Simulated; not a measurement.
# Ga16Na4, PBE: a self-consistent calculation at fixed positions

Program: an electronic-structure code (development build), plane waves with its own PAW datasets. The cell is a slab in vacuum. It was generated, and needn't be a real material.

## Input

Lengths are in Å, energies in eV and positions fractional. Keys for the starting density, mixing and convergence are left out.

```yaml
crystal:
  lattice:
    - [4.327941, 0.0, 0.0]
    - [-2.246917, 6.162284, 0.0]
    - [0.0, 0.0, 24.135918]
  atoms:
    - { symbol: Ga, position: [0.726484, 0.473708, 0.148937] }
    - { symbol: Ga, position: [0.917336, 0.767118, 0.317045] }
    - { symbol: Ga, position: [0.070046, 0.032943, 0.484511] }
    - { symbol: Ga, position: [0.232022, 0.327581, 0.653288] }
    - { symbol: Ga, position: [0.411189, 0.812139, 0.014598] }
    - { symbol: Ga, position: [0.563861, 0.085729, 0.189768] }
    - { symbol: Ga, position: [0.73348, 0.350769, 0.360059] }
    - { symbol: Ga, position: [0.868088, 0.61896, 0.528018] }
    - { symbol: Na, position: [0.064036, 0.128276, 0.085651] }
    - { symbol: Na, position: [0.22541, 0.412945, 0.251104] }
    - { symbol: Na, position: [0.421681, 0.700025, 0.419843] }
    - { symbol: Na, position: [0.567564, 0.967471, 0.586344] }
    - { symbol: Ga, position: [0.358921, 0.717661, 0.129276] }
    - { symbol: Ga, position: [0.530943, 0.995195, 0.288237] }
    - { symbol: Ga, position: [0.672239, 0.261096, 0.462089] }
    - { symbol: Ga, position: [0.867829, 0.559113, 0.628992] }
    - { symbol: Ga, position: [0.794037, 0.583707, 0.042643] }
    - { symbol: Ga, position: [0.928227, 0.845407, 0.205876] }
    - { symbol: Ga, position: [0.068232, 0.133701, 0.376903] }
    - { symbol: Ga, position: [0.245258, 0.40045, 0.541933] }
kpoints:
  mp_grid: { grid: [5, 3, 1], shift: [0.0, 0.0, 0.0] }
magnetization:
  spin_polarized: false
scf:
  occupations: { method: fermi_dirac }
  lower_state_search: "off"
hamiltonian:
  pseudopotentials: { kind: paw }
  xc: pbe
basis:
  ecutwfc: 420
```

## Result

- Free energy: -66473.7263 eV per cell, -3323.6863 eV per atom (its zero depends on the PAW datasets)
- Energy extrapolated to zero smearing: -66473.5785 eV per cell
- Valence electrons: 244
- k-points at the start of the run: 8
- Spin: not polarised

Electrons near each atom are the smooth valence density's integral over a sphere (radii in Å: Ga 1.40, Na 1.40). The spheres may overlap, only waves up to 11 Å⁻¹ are summed, and the values aren't ionic charges.

| Atom | Electrons |
|---|---|
| Ga 1 | 12.02 |
| Ga 2 | 11.95 |
| Ga 3 | 12.00 |
| Ga 4 | 11.77 |
| Ga 5 | 11.75 |
| Ga 6 | 12.11 |
| Ga 7 | 12.06 |
| Ga 8 | 12.10 |
| Na 9 | 8.18 |
| Na 10 | 8.20 |
| Na 11 | 8.19 |
| Na 12 | 8.17 |
| Ga 13 | 11.93 |
| Ga 14 | 11.99 |
| Ga 15 | 12.00 |
| Ga 16 | 11.91 |
| Ga 17 | 11.84 |
| Ga 18 | 11.96 |
| Ga 19 | 12.01 |
| Ga 20 | 12.02 |

Long-wave Fourier components of the smooth valence density, as its integral over the cell times exp(-iG·r), in electrons:

| h k l | d, Å | Re | Im |
|---|---|---|---|
| 0 0 1 | 24.136 | -50.4 | -84.0 |
| 0 0 2 | 12.068 | 22.8 | -43.2 |
| 0 0 3 | 8.045 | -1.29 | 1.72 |
| 0 1 0 | 6.162 | -8.84 | 3.98 |
| 0 0 4 | 6.034 | -8.68 | -10.7 |
| 0 1 1 | 5.971 | 14.2 | 10.3 |
| 0 1 -1 | 5.971 | -3.90 | 56.0 |
| 0 1 2 | 5.488 | -0.53 | 29.3 |
| 0 1 -2 | 5.488 | -28.2 | -21.7 |
| 0 1 3 | 4.892 | -12.8 | 7.15 |
| 0 1 -3 | 4.892 | 2.21 | 2.55 |
| 0 0 5 | 4.827 | 6.54 | -2.91 |
| 0 1 4 | 4.311 | 37.0 | 21.3 |
| 0 1 -4 | 4.311 | -0.06 | 6.95 |

This state isn't known to be the ground state.
